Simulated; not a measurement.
# BRh3Dy, PBE: a self-consistent calculation at fixed positions

Program: an electronic-structure code (development build), plane waves with its own PAW datasets. The cell is strained, with displaced atoms. It was generated, and needn't be a real material.

## Input

Lengths are in Å, energies in eV and positions fractional. Keys for the starting density, mixing and convergence are left out.

```yaml
crystal:
  lattice:
    - [4.188881, -0.018487, 0.004294]
    - [-0.018487, 4.230948, -0.03017]
    - [0.004294, -0.03017, 4.220752]
  atoms:
    - { symbol: B, position: [0.508303, 0.510609, 0.532559], spin: 0.0 }
    - { symbol: Rh, position: [0.986489, 0.542409, 0.560817], spin: 1.0 }
    - { symbol: Rh, position: [0.480661, 0.07346, 0.494137], spin: -1.0 }
    - { symbol: Rh, position: [0.505665, 0.482129, 0.973016], spin: 1.0 }
    - { symbol: Dy, position: [0.970572, 0.989468, 0.00014], spin: -5.0 }
kpoints:
  mp_grid: { grid: [4, 4, 4], shift: [0.0, 0.0, 0.5] }
magnetization:
  spin_polarized: true
scf:
  occupations: { method: fermi_dirac }
hamiltonian:
  pseudopotentials: { kind: paw }
  xc: pbe
basis:
  ecutwfc: 420
```

## Result

- Free energy: -29972.1108 eV per cell, -5994.4222 eV per atom (its zero depends on the PAW datasets)
- Energy extrapolated to zero smearing: -29971.9755 eV per cell
- Valence electrons: 74
- k-points at the start of the run: 32
- Spin: collinear
- Total spin moment of the cell: about -5.1 μB

Electrons near each atom are the smooth valence density's integral over a sphere (radii in Å: B 1.15, Rh 1.40, Dy 1.40). The spheres may overlap, only waves up to 11 Å⁻¹ are summed, and the values aren't ionic charges. The spin moments are the program's own, from other spheres that don't overlap.

| Atom | Electrons | Spin moment, μB |
|---|---|---|
| B 1 | 3.78 | 0.00 |
| Rh 2 | 16.53 | -0.08 |
| Rh 3 | 16.57 | -0.06 |
| Rh 4 | 16.62 | -0.06 |
| Dy 5 | 17.94 | -4.83 |

Long-wave Fourier components of the smooth valence density, as its integral over the cell times exp(-iG·r), in electrons:

| h k l | d, Å | Re | Im |
|---|---|---|---|
| 0 1 0 | 4.231 | -0.88 | -2.80 |
| 0 0 1 | 4.220 | 0.83 | 7.18 |
| 1 0 0 | 4.189 | -0.17 | 2.93 |
| 0 1 -1 | 3.009 | 4.43 | 8.12 |
| 1 -1 0 | 2.990 | 5.40 | -9.73 |
| 1 0 1 | 2.976 | 3.32 | 5.27 |
| 1 0 -1 | 2.970 | 4.25 | 0.81 |
| 0 1 1 | 2.967 | 2.27 | -4.53 |
| 1 1 0 | 2.964 | 3.51 | 9.25 |
| 1 -1 1 | 2.453 | 34.3 | 6.56 |
| 1 1 -1 | 2.435 | 34.5 | 0.18 |
| 1 -1 -1 | 2.426 | 31.5 | 8.66 |
| 1 1 1 | 2.416 | 33.1 | -2.20 |
| 0 2 0 | 2.115 | 27.2 | -6.74 |

This state isn't known to be the ground state. An open f shell has many self-consistent states, and a run often ends in a higher one.
